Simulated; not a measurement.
# Al4Zr2, a composed functional: a self-consistent calculation at fixed positions

Program: an electronic-structure code (development build), plane waves with its own PAW datasets. The cell is a known structure type with other elements put in, at an estimated volume. It was generated, and needn't be a real material.

## Input

Lengths are in Å, energies in eV and positions fractional. Keys for the starting density, mixing and convergence are left out.

```yaml
crystal:
  lattice:
    - [0.0, 3.676587, 3.676587]
    - [3.676587, 0.0, 3.676587]
    - [3.676587, 3.676587, 0.0]
  atoms:
    - { symbol: Al, position: [0.625, 0.625, 0.625] }
    - { symbol: Al, position: [0.125, 0.625, 0.625] }
    - { symbol: Al, position: [0.625, 0.625, 0.125] }
    - { symbol: Al, position: [0.625, 0.125, 0.625] }
    - { symbol: Zr, position: [0.0, 0.0, 0.0] }
    - { symbol: Zr, position: [0.25, 0.25, 0.25] }
kpoints:
  mp_grid: { grid: [4, 4, 4], shift: [0.0, 0.0, 0.0] }
magnetization:
  spin_polarized: false
scf:
  occupations: { method: fermi_dirac }
  lower_state_search: "off"
hamiltonian:
  pseudopotentials: { kind: paw }
  xc: { exchange: r2scan, correlation: pbesol }
basis:
  ecutwfc: 500
```

## Result

- Free energy: -10577.0383 eV per cell, -1762.8397 eV per atom (its zero depends on the PAW datasets)
- Energy extrapolated to zero smearing: -10577.0212 eV per cell
- Valence electrons: 36
- k-points at the start of the run: 8
- Spin: not polarised

Electrons near each atom are the smooth valence density's integral over a sphere (radii in Å: Al 1.40, Zr 1.40). The spheres may overlap, only waves up to 11 Å⁻¹ are summed, and the values aren't ionic charges.

| Atom | Electrons |
|---|---|
| Al 1 | 2.48 |
| Al 2 | 2.48 |
| Al 3 | 2.48 |
| Al 4 | 2.48 |
| Zr 5 | 10.09 |
| Zr 6 | 10.09 |

Long-wave Fourier components of the smooth valence density, as the integral over the cell of the density times exp(-iG·r), in electrons:

| h k l | d, Å | Re | Im |
|---|---|---|---|
| 0 0 1 | 4.245 | 6.28 | -6.28 |
| 0 1 0 | 4.245 | 6.28 | -6.28 |
| 1 0 0 | 4.245 | 6.28 | -6.28 |
| 1 1 1 | 4.245 | 6.28 | 6.28 |
| 0 1 -1 | 2.600 | 9.71 | 0.00 |
| 1 0 -1 | 2.600 | 9.71 | 0.00 |
| 1 1 2 | 2.600 | 9.71 | 0.00 |
| 1 2 1 | 2.600 | 9.71 | 0.00 |
| 1 -1 0 | 2.600 | 9.71 | 0.00 |
| 2 1 1 | 2.600 | 9.71 | 0.00 |
| 0 1 2 | 2.217 | 3.71 | 3.71 |
| 0 2 1 | 2.217 | 3.71 | 3.71 |
| 1 0 2 | 2.217 | 3.71 | 3.71 |
| 1 1 -1 | 2.217 | 3.71 | -3.71 |

This state isn't known to be the ground state.
